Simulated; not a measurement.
# Al2Si2Na2, a composed functional: a self-consistent calculation at fixed positions

Program: an electronic-structure code (development build), plane waves with its own PAW datasets. The cell is disordered. It was generated, and needn't be a real material.

## Input

Lengths are in Å, energies in eV and positions fractional. Keys for the starting density, mixing and convergence are left out.

```yaml
crystal:
  lattice:
    - [5.496001, -1.247985, 0.76747]
    - [-0.348484, 4.979571, -0.406364]
    - [-0.111832, -0.28183, 5.039879]
  atoms:
    - { symbol: Al, position: [0.062232, 0.868366, 0.656488] }
    - { symbol: Al, position: [0.115485, 0.253705, 0.145597] }
    - { symbol: Si, position: [0.730811, 0.436092, 0.145218] }
    - { symbol: Si, position: [0.869112, 0.329809, 0.652917] }
    - { symbol: Na, position: [0.400214, 0.436161, 0.633326] }
    - { symbol: Na, position: [0.466198, 0.856099, 0.181212] }
kpoints:
  mp_grid: { grid: [4, 4, 4], shift: [0.5, 0.5, 0.5] }
magnetization:
  spin_polarized: false
scf:
  occupations: { method: fermi_dirac }
  lower_state_search: "off"
hamiltonian:
  pseudopotentials: { kind: paw }
  xc: { exchange: { rpw86: 0.68, slater: 0.32 }, correlation: lda }
basis:
  ecutwfc: 420
```

## Result

- Free energy: -5367.7411 eV per cell, -894.6235 eV per atom (its zero depends on the PAW datasets)
- Energy extrapolated to zero smearing: -5367.7019 eV per cell
- Valence electrons: 32
- k-points at the start of the run: 32
- Spin: not polarised

Electrons near each atom are the smooth valence density's integral over a sphere (radii in Å: Al 1.40, Si 1.40, Na 1.40). The spheres may overlap, only waves up to 11 Å⁻¹ are summed, and the values aren't ionic charges.

| Atom | Electrons |
|---|---|
| Al 1 | 1.89 |
| Al 2 | 1.90 |
| Si 3 | 3.10 |
| Si 4 | 3.17 |
| Na 5 | 8.40 |
| Na 6 | 8.33 |

Long-wave Fourier components of the smooth valence density, as the integral over the cell of the density times exp(-iG·r), in electrons:

| h k l | d, Å | Re | Im |
|---|---|---|---|
| 1 0 0 | 5.410 | -9.57 | -3.51 |
| 0 0 1 | 4.982 | -1.78 | -1.18 |
| 0 1 0 | 4.758 | -4.72 | -0.54 |
| 1 -1 0 | 4.216 | 0.18 | 4.58 |
| 1 0 1 | 3.842 | 1.98 | 5.96 |
| 0 1 -1 | 3.633 | -1.18 | 11.4 |
| 1 -1 1 | 3.511 | -3.41 | 9.36 |
| 1 0 -1 | 3.510 | -1.74 | -0.97 |
| 0 1 1 | 3.276 | 11.9 | -3.97 |
| 1 1 0 | 3.156 | 1.62 | -2.73 |
| 1 -1 -1 | 2.989 | -8.31 | -8.20 |
| 2 0 0 | 2.705 | 7.17 | 8.62 |
| 2 -1 0 | 2.705 | 1.70 | -8.42 |
| 1 1 -1 | 2.685 | 5.85 | -11.3 |

This state isn't known to be the ground state.
